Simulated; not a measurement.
# Al16N15, PBE: a self-consistent calculation at fixed positions

Program: an electronic-structure code (development build), plane waves with its own PAW datasets. The cell is a slab in vacuum. It was generated, and needn't be a real material.

## Input

Lengths are in Å, energies in eV and positions fractional. Keys for the starting density, mixing and convergence are left out.

```yaml
crystal:
  lattice:
    - [12.45461697, 0.0, 0.0]
    - [-6.22730849, 10.78601469, 0.0]
    - [0.0, 0.0, 12.0]
  atoms:
    - { symbol: Al, position: [0.0, 0.0, 0.5], spin: 0.3333 }
    - { symbol: Al, position: [0.0, 0.25, 0.5] }
    - { symbol: Al, position: [0.0, 0.5, 0.5] }
    - { symbol: Al, position: [0.0, 0.75, 0.5] }
    - { symbol: Al, position: [0.25, 0.0, 0.5] }
    - { symbol: Al, position: [0.25, 0.25, 0.5] }
    - { symbol: Al, position: [0.25, 0.5, 0.5] }
    - { symbol: Al, position: [0.25, 0.75, 0.5] }
    - { symbol: Al, position: [0.5, 0.0, 0.5] }
    - { symbol: Al, position: [0.5, 0.25, 0.5] }
    - { symbol: Al, position: [0.5, 0.5, 0.5] }
    - { symbol: Al, position: [0.5, 0.75, 0.5] }
    - { symbol: Al, position: [0.75, 0.0, 0.5], spin: 0.3333 }
    - { symbol: Al, position: [0.75, 0.25, 0.5] }
    - { symbol: Al, position: [0.75, 0.5, 0.5] }
    - { symbol: Al, position: [0.75, 0.75, 0.5], spin: 0.3333 }
    - { symbol: "N", position: [0.083333333, 0.166666667, 0.5] }
    - { symbol: "N", position: [0.083333333, 0.416666667, 0.5] }
    - { symbol: "N", position: [0.083333333, 0.666666667, 0.5] }
    - { symbol: "N", position: [0.083333333, 0.916666667, 0.5] }
    - { symbol: "N", position: [0.333333333, 0.166666667, 0.5] }
    - { symbol: "N", position: [0.333333333, 0.416666667, 0.5] }
    - { symbol: "N", position: [0.333333333, 0.666666667, 0.5] }
    - { symbol: "N", position: [0.333333333, 0.916666667, 0.5] }
    - { symbol: "N", position: [0.583333333, 0.166666667, 0.5] }
    - { symbol: "N", position: [0.583333333, 0.416666667, 0.5] }
    - { symbol: "N", position: [0.583333333, 0.666666667, 0.5] }
    - { symbol: "N", position: [0.583333333, 0.916666667, 0.5] }
    - { symbol: "N", position: [0.833333333, 0.166666667, 0.5] }
    - { symbol: "N", position: [0.833333333, 0.416666667, 0.5] }
    - { symbol: "N", position: [0.833333333, 0.666666667, 0.5] }
kpoints:
  mp_grid: { grid: [2, 2, 1], shift: [0.0, 0.0, 0.0] }
magnetization:
  spin_polarized: true
scf:
  occupations: { method: gaussian, width: 0.0113 }
hamiltonian:
  pseudopotentials: { kind: paw }
  xc: pbe
basis:
  ecutwfc: 420
```

## Result

- Free energy: -14382.7994 eV per cell, -463.9613 eV per atom (its zero depends on the PAW datasets)
- Energy extrapolated to zero smearing: -14382.7983 eV per cell
- Valence electrons: 123
- k-points at the start of the run: 2
- Spin: collinear
- Total spin moment of the cell: about 1.0 μB

Electrons near each atom are the smooth valence density's integral over a sphere (radii in Å: Al 1.40, N 1.02). The spheres may overlap, only waves up to 11 Å⁻¹ are summed, and the values aren't ionic charges. The spin moments are the program's own, from other spheres that don't overlap.

| Atom | Electrons | Spin moment, μB |
|---|---|---|
| Al 1 | 2.83 | 0.02 |
| Al 2 | 3.44 | 0.00 |
| Al 3 | 3.44 | 0.00 |
| Al 4 | 3.44 | 0.00 |
| Al 5 | 3.44 | 0.00 |
| Al 6 | 3.44 | 0.00 |
| Al 7 | 3.44 | 0.00 |
| Al 8 | 3.44 | 0.00 |
| Al 9 | 3.44 | 0.00 |
| Al 10 | 3.44 | 0.00 |
| Al 11 | 3.44 | 0.00 |
| Al 12 | 3.44 | 0.00 |
| Al 13 | 2.83 | 0.02 |
| Al 14 | 3.44 | 0.00 |
| Al 15 | 3.44 | 0.00 |
| Al 16 | 2.83 | 0.02 |
| N 17 | 5.11 | 0.01 |
| N 18 | 5.12 | 0.00 |
| N 19 | 5.12 | 0.00 |
| N 20 | 5.11 | 0.01 |
| N 21 | 5.12 | 0.00 |
| N 22 | 5.12 | 0.00 |
| N 23 | 5.12 | 0.00 |
| N 24 | 5.12 | 0.00 |
| N 25 | 5.12 | 0.00 |
| N 26 | 5.12 | 0.00 |
| N 27 | 5.11 | 0.01 |
| N 28 | 5.11 | 0.01 |
| N 29 | 5.11 | 0.01 |
| N 30 | 5.12 | 0.00 |
| N 31 | 5.11 | 0.01 |

Long-wave Fourier components of the smooth valence density, as its integral over the cell times exp(-iG·r), in electrons:

| h k l | d, Å | Re | Im |
|---|---|---|---|
| 0 0 1 | 12.000 | -117 | 0.00 |
| 0 1 0 | 10.786 | -4.25 | -2.46 |
| 1 0 0 | 10.786 | -2.46 | -4.25 |
| 1 -1 0 | 10.786 | -4.25 | -2.46 |
| 1 0 1 | 8.022 | 2.43 | 4.20 |
| 1 0 -1 | 8.022 | 2.43 | 4.20 |
| 0 1 1 | 8.022 | 4.20 | 2.43 |
| 0 1 -1 | 8.022 | 4.20 | 2.43 |
| 1 -1 1 | 8.022 | 4.20 | 2.43 |
| 1 -1 -1 | 8.022 | 4.20 | 2.43 |
| 1 1 0 | 6.227 | 0.00 | -4.67 |
| 1 -2 0 | 6.227 | -4.67 | 0.00 |
| 2 -1 0 | 6.227 | 0.00 | -4.67 |
| 0 0 2 | 6.000 | 101 | 0.00 |

This state isn't known to be the ground state.
